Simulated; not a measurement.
# HgAuY, a composed functional: a self-consistent calculation at fixed positions

Program: an electronic-structure code (development build), plane waves with its own PAW datasets. The cell is a known structure type with other elements put in, then strained and with its atoms displaced. It was generated, and needn't be a real material.

## Input

Lengths are in Å, energies in eV and positions fractional. Keys for the starting density, mixing and convergence are left out.

```yaml
crystal:
  lattice:
    - [0.021063, 3.293459, 3.122365]
    - [3.359906, -0.086423, 3.229851]
    - [3.355186, 3.396226, -0.081703]
  atoms:
    - { symbol: Hg, position: [0.996935, 0.974267, 0.002471] }
    - { symbol: Au, position: [0.237249, 0.270289, 0.265208] }
    - { symbol: "Y", position: [0.483816, 0.52197, 0.482103] }
kpoints:
  mp_grid: { grid: [5, 5, 5], shift: [0.5, 0.5, 0.0] }
magnetization:
  spin_polarized: false
scf:
  occupations: { method: methfessel_paxton, width: 0.0623 }
  lower_state_search: "off"
hamiltonian:
  pseudopotentials: { kind: paw }
  xc: { exchange: { b88: 0.14, pbe: 0.86 }, correlation: lyp }
basis:
  ecutwfc: 420
```

## Result

- Free energy: -30796.0881 eV per cell, -10265.3627 eV per atom (its zero depends on the PAW datasets)
- Energy extrapolated to zero smearing: -30796.0878 eV per cell
- Valence electrons: 50
- k-points at the start of the run: 63
- Spin: not polarised

Electrons near each atom are the smooth valence density's integral over a sphere (radii in Å: Hg 1.40, Au 1.40, Y 1.40). The spheres may overlap, only waves up to 11 Å⁻¹ are summed, and the values aren't ionic charges.

| Atom | Electrons |
|---|---|
| Hg 1 | 18.71 |
| Au 2 | 18.06 |
| Y 3 | 8.91 |

Long-wave Fourier components of the smooth valence density, as its integral over the cell times exp(-iG·r), in electrons:

| h k l | d, Å | Re | Im |
|---|---|---|---|
| 0 1 0 | 3.905 | 6.28 | -10.7 |
| 0 0 1 | 3.896 | 6.86 | -15.1 |
| 1 1 1 | 3.769 | 9.97 | 15.7 |
| 1 0 0 | 3.737 | 9.24 | -14.1 |
| 1 0 1 | 3.384 | 6.58 | 1.51 |
| 0 1 1 | 3.347 | 6.82 | 4.68 |
| 1 1 0 | 3.213 | 6.20 | 2.76 |
| 0 1 -1 | 2.400 | 22.7 | 0.49 |
| 1 1 2 | 2.386 | 22.5 | 0.04 |
| 1 -1 0 | 2.373 | 22.3 | 1.40 |
| 1 2 1 | 2.327 | 21.3 | 0.48 |
| 1 0 -1 | 2.308 | 21.8 | 1.83 |
| 2 1 1 | 2.266 | 21.1 | 1.80 |
| 1 0 2 | 2.064 | 6.04 | 6.20 |

This state isn't known to be the ground state.
